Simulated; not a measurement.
# Ho2Sn6, r2SCAN +U: a self-consistent calculation at fixed positions

Program: an electronic-structure code (development build), plane waves with its own PAW datasets. The cell matches entry 4343632 of the Crystallography Open Database, at 1.028 times its volume per atom.

## Input

Lengths are in Å, energies in eV and positions fractional. Keys for the starting density, mixing and convergence are left out.

```yaml
crystal:
  lattice:
    - [4.69584683, 4.69584683, 0.0]
    - [0.0, 4.69584683, 4.69584683]
    - [4.69584683, 0.0, 4.69584683]
  atoms:
    - { symbol: Ho, position: [0.0, 0.0, 0.0], spin: 4.0 }
    - { symbol: Ho, position: [0.5, 0.5, 0.5], spin: 4.0 }
    - { symbol: Sn, position: [0.0, 0.5, 0.0] }
    - { symbol: Sn, position: [0.5, 0.0, 0.5] }
    - { symbol: Sn, position: [0.0, 0.0, 0.5] }
    - { symbol: Sn, position: [0.5, 0.5, 0.0] }
    - { symbol: Sn, position: [0.0, 0.5, 0.5] }
    - { symbol: Sn, position: [0.5, 0.0, 0.0] }
kpoints:
  mp_grid: { grid: [4, 4, 4], shift: [0.0, 0.0, 0.0] }
magnetization:
  spin_polarized: true
scf:
  occupations: { method: fermi_dirac }
hamiltonian:
  pseudopotentials: { kind: paw }
  xc: r2scan
  hubbard: { projectors: atomic, sites: [{ species: Ho, l: f, u_eff: 4.96 }] }
basis:
  ecutwfc: 500
```

## Result

- Free energy: -58898.4140 eV per cell, -7362.3017 eV per atom (its zero depends on the PAW datasets)
- Energy extrapolated to zero smearing: -58898.3336 eV per cell
- Valence electrons: 126
- k-points at the start of the run: 36 (the crystal's symmetry wasn't imposed)
- Spin: collinear
- Total spin moment of the cell: about 8.3 μB

Electrons near each atom are the smooth valence density's integral over a sphere (radii in Å: Ho 1.40, Sn 1.40). The spheres may overlap, only waves up to 11 Å⁻¹ are summed, and the values aren't ionic charges. The spin moments are the program's own, from other spheres that don't overlap.

| Atom | Electrons | Spin moment, μB |
|---|---|---|
| Ho 1 | 18.70 | 4.10 |
| Ho 2 | 18.70 | 4.10 |
| Sn 3 | 12.22 | 0.00 |
| Sn 4 | 12.22 | 0.00 |
| Sn 5 | 12.22 | 0.00 |
| Sn 6 | 12.22 | 0.00 |
| Sn 7 | 12.22 | 0.00 |
| Sn 8 | 12.22 | 0.00 |

Long-wave Fourier components of the smooth valence density, as its integral over the cell times exp(-iG·r), in electrons:

| h k l | d, Å | Re | Im |
|---|---|---|---|
| 0 1 1 | 4.696 | 12.0 | 0.00 |
| 1 0 1 | 4.696 | 12.0 | 0.00 |
| 1 1 0 | 4.696 | 12.0 | 0.00 |
| 1 2 1 | 3.321 | 10.6 | 0.00 |
| 2 1 1 | 3.321 | 10.6 | 0.00 |
| 0 1 -1 | 3.321 | 10.6 | 0.00 |
| 1 0 -1 | 3.321 | 10.6 | 0.00 |
| 1 1 2 | 3.321 | 10.6 | 0.00 |
| 1 -1 0 | 3.321 | 10.6 | 0.00 |
| 0 0 2 | 2.711 | 69.2 | 0.00 |
| 0 2 0 | 2.711 | 69.2 | 0.00 |
| 2 0 0 | 2.711 | 69.2 | 0.00 |
| 2 2 2 | 2.711 | 69.2 | 0.00 |
| 0 2 2 | 2.348 | 59.9 | 0.00 |

This state isn't known to be the ground state. An open f shell has many self-consistent states, and a run often ends in a higher one.
